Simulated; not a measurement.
# Y4Tl10, r2SCAN: a self-consistent calculation at fixed positions

Program: an electronic-structure code (development build), plane waves with its own PAW datasets. The cell is a known structure type with other elements put in, at an estimated volume. It was generated, and needn't be a real material.

## Input

Lengths are in Å, energies in eV and positions fractional. Keys for the starting density, mixing and convergence are left out.

```yaml
crystal:
  lattice:
    - [7.761473, 0.0, 0.0]
    - [0.0, 3.966206, 0.0]
    - [-0.045833, 0.0, 13.131144]
  atoms:
    - { symbol: "Y", position: [0.42084, 0.25, 0.65836] }
    - { symbol: "Y", position: [0.57916, 0.75, 0.34164] }
    - { symbol: "Y", position: [0.91707, 0.25, 0.15865] }
    - { symbol: "Y", position: [0.08293, 0.75, 0.84135] }
    - { symbol: Tl, position: [0.69529, 0.25, 0.49188] }
    - { symbol: Tl, position: [0.30471, 0.75, 0.50812] }
    - { symbol: Tl, position: [0.04689, 0.25, 0.67838] }
    - { symbol: Tl, position: [0.95311, 0.75, 0.32162] }
    - { symbol: Tl, position: [0.3566, 0.25, 0.87902] }
    - { symbol: Tl, position: [0.6434, 0.75, 0.12098] }
    - { symbol: Tl, position: [0.84783, 0.25, 0.92992] }
    - { symbol: Tl, position: [0.15217, 0.75, 0.07008] }
    - { symbol: Tl, position: [0.33452, 0.25, 0.27313] }
    - { symbol: Tl, position: [0.66548, 0.75, 0.72687] }
kpoints:
  mp_grid: { grid: [3, 5, 2], shift: [0.0, 0.0, 0.5] }
magnetization:
  spin_polarized: false
scf:
  occupations: { method: fermi_dirac }
  lower_state_search: "off"
hamiltonian:
  pseudopotentials: { kind: paw }
  xc: r2scan
basis:
  ecutwfc: 500
```

## Result

- Free energy: -130022.3528 eV per cell, -9287.3109 eV per atom (its zero depends on the PAW datasets)
- Energy extrapolated to zero smearing: -130022.1991 eV per cell
- Valence electrons: 174
- k-points at the start of the run: 9
- Spin: not polarised

Electrons near each atom are the smooth valence density's integral over a sphere (radii in Å: Y 1.40, Tl 1.40). The spheres may overlap, only waves up to 11 Å⁻¹ are summed, and the values aren't ionic charges.

| Atom | Electrons |
|---|---|
| Y 1 | 9.03 |
| Y 2 | 9.03 |
| Y 3 | 9.01 |
| Y 4 | 9.01 |
| Tl 5 | 11.37 |
| Tl 6 | 11.37 |
| Tl 7 | 11.39 |
| Tl 8 | 11.39 |
| Tl 9 | 11.37 |
| Tl 10 | 11.37 |
| Tl 11 | 11.38 |
| Tl 12 | 11.38 |
| Tl 13 | 11.35 |
| Tl 14 | 11.35 |

Long-wave Fourier components of the smooth valence density, as its integral over the cell times exp(-iG·r), in electrons:

| h k l | d, Å | Re | Im |
|---|---|---|---|
| 0 0 1 | 13.131 | 1.23 | 0.00 |
| 1 0 0 | 7.761 | 1.40 | 0.00 |
| 1 0 -1 | 6.692 | 11.7 | 0.00 |
| 1 0 1 | 6.671 | 25.8 | 0.00 |
| 0 0 2 | 6.566 | -12.6 | 0.00 |
| 1 0 -2 | 5.021 | -3.98 | 0.00 |
| 1 0 2 | 5.004 | -0.37 | 0.00 |
| 0 0 3 | 4.377 | 0.12 | 0.00 |
| 2 0 0 | 3.881 | -3.20 | 0.00 |
| 1 0 -3 | 3.818 | -8.87 | 0.00 |
| 1 0 3 | 3.807 | 17.9 | 0.00 |
| 0 1 1 | 3.797 | 16.6 | 0.00 |
| 0 1 -1 | 3.797 | -16.6 | 0.00 |
| 2 0 -1 | 3.725 | -4.75 | 0.00 |

This state isn't known to be the ground state.
